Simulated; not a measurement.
# Pd3Ti3Sn3, a composed functional: a self-consistent calculation at fixed positions

Program: an electronic-structure code (development build), plane waves with its own PAW datasets. The cell is a known structure type with other elements put in, at an estimated volume. It was generated, and needn't be a real material.

## Input

Lengths are in Å, energies in eV and positions fractional. Keys for the starting density, mixing and convergence are left out.

```yaml
crystal:
  lattice:
    - [6.934301, 0.0, 0.0]
    - [-3.467151, 6.005286, 0.0]
    - [0.0, 0.0, 3.885435]
  atoms:
    - { symbol: Pd, position: [0.2585, 0.0, 0.5] }
    - { symbol: Pd, position: [0.7415, 0.7415, 0.5] }
    - { symbol: Pd, position: [0.0, 0.2585, 0.5] }
    - { symbol: Ti, position: [0.5863, 0.0, 0.0] }
    - { symbol: Ti, position: [0.4137, 0.4137, 0.0] }
    - { symbol: Ti, position: [0.0, 0.5863, 0.0] }
    - { symbol: Sn, position: [0.33333, 0.66667, 0.5] }
    - { symbol: Sn, position: [0.66667, 0.33333, 0.5] }
    - { symbol: Sn, position: [0.0, 0.0, 0.0] }
kpoints:
  mp_grid: { grid: [2, 2, 3], shift: [0, 0, 0] }
magnetization:
  spin_polarized: false
scf:
  occupations: { method: cold, width: 0.0538 }
hamiltonian:
  pseudopotentials: { kind: paw }
  xc:
    exchange: pbe
    correlation: pbe
    exx: { coeff: 0.409, omega: 0.169 }
basis:
  ecutwfc: 420
```

## Result

The hybrid ran on the mesh above. Its free energy and density were then corrected to a 3×3×5 mesh, by adding the change that a PBE run showed between the two meshes.

- Free energy: -46524.8556 eV per cell, -5169.4284 eV per atom (its zero depends on the PAW datasets)
- Valence electrons: 132
- k-points at the start of the run: 4
- Spin: not polarised

Electrons near each atom are the smooth valence density's integral over a sphere (radii in Å: Pd 1.40, Ti 1.40, Sn 1.40). The spheres may overlap, only waves up to 11 Å⁻¹ are summed, and the values aren't ionic charges.

| Atom | Electrons |
|---|---|
| Pd 1 | 17.56 |
| Pd 2 | 17.56 |
| Pd 3 | 17.56 |
| Ti 4 | 10.56 |
| Ti 5 | 10.56 |
| Ti 6 | 10.56 |
| Sn 7 | 12.64 |
| Sn 8 | 12.64 |
| Sn 9 | 12.58 |

Long-wave Fourier components of the smooth valence density, as the integral over the cell of the density times exp(-iG·r), in electrons:

| h k l | d, Å | Re | Im |
|---|---|---|---|
| 0 1 0 | 6.005 | 7.00 | 0.00 |
| 1 0 0 | 6.005 | 7.00 | 0.00 |
| 1 -1 0 | 6.005 | 7.00 | 0.00 |
| 0 0 1 | 3.885 | -25.7 | 0.00 |
| 1 -2 0 | 3.467 | 3.29 | -12.1 |
| 1 1 0 | 3.467 | 3.29 | -12.1 |
| 2 -1 0 | 3.467 | 3.29 | 12.1 |
| 0 1 1 | 3.262 | 0.95 | 0.00 |
| 0 1 -1 | 3.262 | 0.95 | 0.00 |
| 1 0 1 | 3.262 | 0.95 | 0.00 |
| 1 0 -1 | 3.262 | 0.95 | 0.00 |
| 1 -1 1 | 3.262 | 0.95 | 0.00 |
| 1 -1 -1 | 3.262 | 0.95 | 0.00 |
| 0 2 0 | 3.003 | 2.08 | 0.00 |

This state isn't known to be the ground state.
